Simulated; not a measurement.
# Mn2Hg2, PBE: a self-consistent calculation at fixed positions

Program: an electronic-structure code (development build), plane waves with its own PAW datasets. The cell is a crystal's, with a point defect. It was generated, and needn't be a real material.

## Input

Lengths are in Å, energies in eV and positions fractional. Keys for the starting density, mixing and convergence are left out.

```yaml
crystal:
  lattice:
    - [6.697861, 0.028564, -0.00487]
    - [0.014282, 3.353153, 0.035579]
    - [-0.002435, 0.035579, 3.323591]
  atoms:
    - { symbol: Mn, position: [0.23152, 0.491871, 0.470466] }
    - { symbol: Hg, position: [0.733405, 0.523717, 0.56222] }
    - { symbol: Hg, position: [0.995984, 0.036737, 0.043275] }
    - { symbol: Mn, position: [0.507261, 0.018341, 0.974311] }
kpoints:
  mp_grid: { grid: [3, 5, 5], shift: [0.5, 0.0, 0.5] }
magnetization:
  spin_polarized: false
scf:
  occupations: { method: fermi_dirac, width: 0.0292 }
  lower_state_search: "off"
hamiltonian:
  pseudopotentials: { kind: paw }
  xc: pbe
basis:
  ecutwfc: 420
```

## Result

- Free energy: -35419.6149 eV per cell, -8854.9037 eV per atom (its zero depends on the PAW datasets)
- Energy extrapolated to zero smearing: -35419.5959 eV per cell
- Valence electrons: 70
- k-points at the start of the run: 38
- Spin: not polarised

Electrons near each atom are the smooth valence density's integral over a sphere (radii in Å: Mn 1.40, Hg 1.40). The spheres may overlap, only waves up to 11 Å⁻¹ are summed, and the values aren't ionic charges.

| Atom | Electrons |
|---|---|
| Mn 1 | 14.06 |
| Hg 2 | 18.70 |
| Hg 3 | 18.68 |
| Mn 4 | 14.09 |

Long-wave Fourier components of the smooth valence density, as its integral over the cell times exp(-iG·r), in electrons:

| h k l | d, Å | Re | Im |
|---|---|---|---|
| 1 0 0 | 6.698 | 3.91 | 5.25 |
| 0 1 0 | 3.353 | -0.26 | -2.95 |
| 2 0 0 | 3.349 | 0.53 | -5.66 |
| 0 0 1 | 3.323 | 0.58 | 1.26 |
| 1 1 0 | 3.008 | -0.29 | -3.17 |
| 1 -1 0 | 2.988 | 4.20 | 0.69 |
| 1 0 -1 | 2.979 | 8.43 | 5.14 |
| 1 0 1 | 2.975 | -4.80 | -6.31 |
| 0 1 1 | 2.386 | 34.4 | -7.37 |
| 2 1 0 | 2.380 | 36.5 | -0.54 |
| 2 0 -1 | 2.361 | 34.4 | 6.84 |
| 2 -1 0 | 2.359 | 35.7 | 7.89 |
| 2 0 1 | 2.357 | 35.7 | 0.21 |
| 0 1 -1 | 2.335 | 35.8 | -0.81 |

This state isn't known to be the ground state.
